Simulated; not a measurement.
# HfZn3, PBE: a self-consistent calculation at fixed positions

Program: an electronic-structure code (development build), plane waves with its own PAW datasets. The cell is a known structure type with other elements put in, at an estimated volume. It was generated, and needn't be a real material.

## Input

Lengths are in Å, energies in eV and positions fractional. Keys for the starting density, mixing and convergence are left out.

```yaml
crystal:
  lattice:
    - [0.0, 3.704162, 0.0]
    - [3.704162, 0.0, 0.0]
    - [1.852081, 1.852081, -4.310228]
  atoms:
    - { symbol: Hf, position: [0.0, 0.0, 0.0] }
    - { symbol: Zn, position: [0.5, 0.5, 0.0] }
    - { symbol: Zn, position: [0.75, 0.25, 0.5] }
    - { symbol: Zn, position: [0.25, 0.75, 0.5] }
kpoints:
  mp_grid: { grid: [5, 5, 4], shift: [0.5, 0.5, 0.5] }
magnetization:
  spin_polarized: false
scf:
  occupations: { method: gaussian, width: 0.0171 }
  lower_state_search: "off"
hamiltonian:
  pseudopotentials: { kind: paw }
  xc: pbe
basis:
  ecutwfc: 420
```

## Result

- Free energy: -25677.7787 eV per cell, -6419.4447 eV per atom (its zero depends on the PAW datasets)
- Energy extrapolated to zero smearing: -25677.7785 eV per cell
- Valence electrons: 62
- k-points at the start of the run: 30
- Spin: not polarised

Electrons near each atom are the smooth valence density's integral over a sphere (radii in Å: Hf 1.40, Zn 1.40). The spheres may overlap, only waves up to 11 Å⁻¹ are summed, and the values aren't ionic charges.

| Atom | Electrons |
|---|---|
| Hf 1 | 24.12 |
| Zn 2 | 11.68 |
| Zn 3 | 11.54 |
| Zn 4 | 11.54 |

Long-wave Fourier components of the smooth valence density, as its integral over the cell times exp(-iG·r), in electrons:

| h k l | d, Å | Re | Im |
|---|---|---|---|
| 0 0 1 | 4.310 | 11.1 | 0.00 |
| 0 1 0 | 3.403 | 9.71 | 0.00 |
| 0 1 1 | 3.403 | 9.72 | 0.00 |
| 1 0 0 | 3.403 | 9.71 | 0.00 |
| 1 0 1 | 3.403 | 9.72 | 0.00 |
| 1 1 1 | 2.619 | 7.87 | 0.00 |
| 1 -1 0 | 2.619 | 7.89 | 0.00 |
| 0 1 2 | 2.270 | 6.91 | 0.00 |
| 0 1 -1 | 2.270 | 6.91 | 0.00 |
| 1 0 2 | 2.270 | 6.91 | 0.00 |
| 1 0 -1 | 2.270 | 6.91 | 0.00 |
| 1 1 0 | 2.238 | 34.4 | 0.00 |
| 1 1 2 | 2.238 | 34.4 | 0.00 |
| 1 -1 1 | 2.238 | 34.4 | 0.00 |

This state isn't known to be the ground state.
